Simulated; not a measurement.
# Eu2Ag2P2, PBE: a self-consistent calculation at fixed positions

Program: an electronic-structure code (development build), plane waves with its own PAW datasets. The cell is a crystal's, with a point defect. It was generated, and needn't be a real material.

## Input

Lengths are in Å, energies in eV and positions fractional. Keys for the starting density, mixing and convergence are left out.

```yaml
crystal:
  lattice:
    - [2.305947, 3.906051, -0.108712]
    - [-2.118115, 3.797606, 0.057529]
    - [-0.304757, -0.054172, 8.379122]
  atoms:
    - { symbol: Eu, position: [0.304174, 0.323715, 0.727748] }
    - { symbol: Ag, position: [0.557737, 0.743043, 0.241183] }
    - { symbol: P, position: [0.320207, 0.36534, 0.268379] }
    - { symbol: P, position: [0.704913, 0.617179, 0.765576] }
    - { symbol: Ag, position: [0.924087, 0.103728, 0.958075] }
    - { symbol: Eu, position: [0.969743, 0.042346, 0.486011] }
kpoints:
  mp_grid: { grid: [5, 5, 2], shift: [0.5, 0.0, 0.0] }
magnetization:
  spin_polarized: false
scf:
  occupations: { method: fermi_dirac }
  lower_state_search: "off"
hamiltonian:
  pseudopotentials: { kind: paw }
  xc: pbe
basis:
  ecutwfc: 420
```

## Result

- Free energy: -34213.5320 eV per cell, -5702.2553 eV per atom (its zero depends on the PAW datasets)
- Energy extrapolated to zero smearing: -34212.7789 eV per cell
- Valence electrons: 82
- k-points at the start of the run: 26
- Spin: not polarised

Electrons near each atom are the smooth valence density's integral over a sphere (radii in Å: Eu 1.40, Ag 1.40, P 1.39). The spheres may overlap, only waves up to 11 Å⁻¹ are summed, and the values aren't ionic charges.

| Atom | Electrons |
|---|---|
| Eu 1 | 15.11 |
| Ag 2 | 18.17 |
| P 3 | 4.48 |
| P 4 | 4.80 |
| Ag 5 | 17.97 |
| Eu 6 | 14.77 |

Long-wave Fourier components of the smooth valence density, as the integral over the cell of the density times exp(-iG·r), in electrons:

| h k l | d, Å | Re | Im |
|---|---|---|---|
| 0 0 1 | 8.361 | 0.62 | 0.80 |
| 0 0 2 | 4.181 | -7.75 | 6.02 |
| 1 0 0 | 3.909 | 4.98 | 3.34 |
| 1 1 0 | 3.848 | 11.0 | -8.97 |
| 0 1 0 | 3.750 | 13.0 | -7.76 |
| 1 0 -1 | 3.641 | -8.10 | -5.87 |
| 1 1 -1 | 3.510 | 19.3 | -3.17 |
| 0 1 1 | 3.497 | 23.0 | -5.25 |
| 1 1 1 | 3.482 | -12.7 | -4.43 |
| 1 0 1 | 3.450 | 10.3 | 18.3 |
| 0 1 -1 | 3.351 | -20.7 | -0.42 |
| 1 0 -2 | 2.961 | 39.8 | 1.71 |
| 0 1 2 | 2.875 | 27.2 | -5.67 |
| 1 1 -2 | 2.846 | 28.9 | -6.94 |

This state isn't known to be the ground state. Spin polarisation was switched off, and a magnetic state may lie much lower.
